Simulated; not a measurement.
# Lu2Cl2O2, r2SCAN: a self-consistent calculation at fixed positions

Program: an electronic-structure code (development build), plane waves with its own PAW datasets. The cell is a known structure type with other elements put in, at an estimated volume. It was generated, and needn't be a real material.

## Input

Lengths are in Å, energies in eV and positions fractional. Keys for the starting density, mixing and convergence are left out.

```yaml
crystal:
  lattice:
    - [3.655409, 0.0, 0.0]
    - [0.0, 3.655409, 0.0]
    - [0.0, 0.0, 8.111694]
  atoms:
    - { symbol: Lu, position: [0.75, 0.75, 0.36724] }
    - { symbol: Lu, position: [0.25, 0.25, 0.63276] }
    - { symbol: Cl, position: [0.25, 0.25, 0.1718] }
    - { symbol: Cl, position: [0.75, 0.75, 0.8282] }
    - { symbol: O, position: [0.75, 0.25, 0.5] }
    - { symbol: O, position: [0.25, 0.75, 0.5] }
kpoints:
  mp_grid: { grid: [5, 5, 3], shift: [0.5, 0.5, 0.0] }
magnetization:
  spin_polarized: false
scf:
  occupations: { method: methfessel_paxton, width: 0.0103 }
  lower_state_search: "off"
hamiltonian:
  pseudopotentials: { kind: paw }
  xc: r2scan
basis:
  ecutwfc: 500
```

## Result

- Free energy: -32806.1736 eV per cell, -5467.6956 eV per atom (its zero depends on the PAW datasets)
- Energy extrapolated to zero smearing: -32806.1736 eV per cell
- Valence electrons: 76
- k-points at the start of the run: 12
- Spin: not polarised

Electrons near each atom are the smooth valence density's integral over a sphere (radii in Å: Lu 1.40, Cl 1.28, O 0.95). The spheres may overlap, only waves up to 11 Å⁻¹ are summed, and the values aren't ionic charges.

| Atom | Electrons |
|---|---|
| Lu 1 | 23.19 |
| Lu 2 | 23.19 |
| Cl 3 | 6.24 |
| Cl 4 | 6.24 |
| O 5 | 5.92 |
| O 6 | 5.92 |

Long-wave Fourier components of the smooth valence density, as the integral over the cell of the density times exp(-iG·r), in electrons:

| h k l | d, Å | Re | Im |
|---|---|---|---|
| 0 0 1 | 8.112 | -37.0 | 0.00 |
| 0 0 2 | 4.056 | 1.45 | 0.00 |
| 0 1 1 | 3.333 | 19.7 | 0.00 |
| 0 1 -1 | 3.333 | -19.7 | 0.00 |
| 1 0 1 | 3.333 | 19.7 | 0.00 |
| 1 0 -1 | 3.333 | -19.7 | 0.00 |
| 0 1 2 | 2.715 | -37.3 | 0.00 |
| 0 1 -2 | 2.715 | 37.3 | 0.00 |
| 1 0 2 | 2.715 | -37.3 | 0.00 |
| 1 0 -2 | 2.715 | 37.3 | 0.00 |
| 0 0 3 | 2.704 | 11.7 | 0.00 |
| 1 1 0 | 2.585 | -28.5 | 0.00 |
| 1 -1 0 | 2.585 | 28.5 | 0.00 |
| 1 1 1 | 2.463 | 10.1 | 0.00 |

This state isn't known to be the ground state.
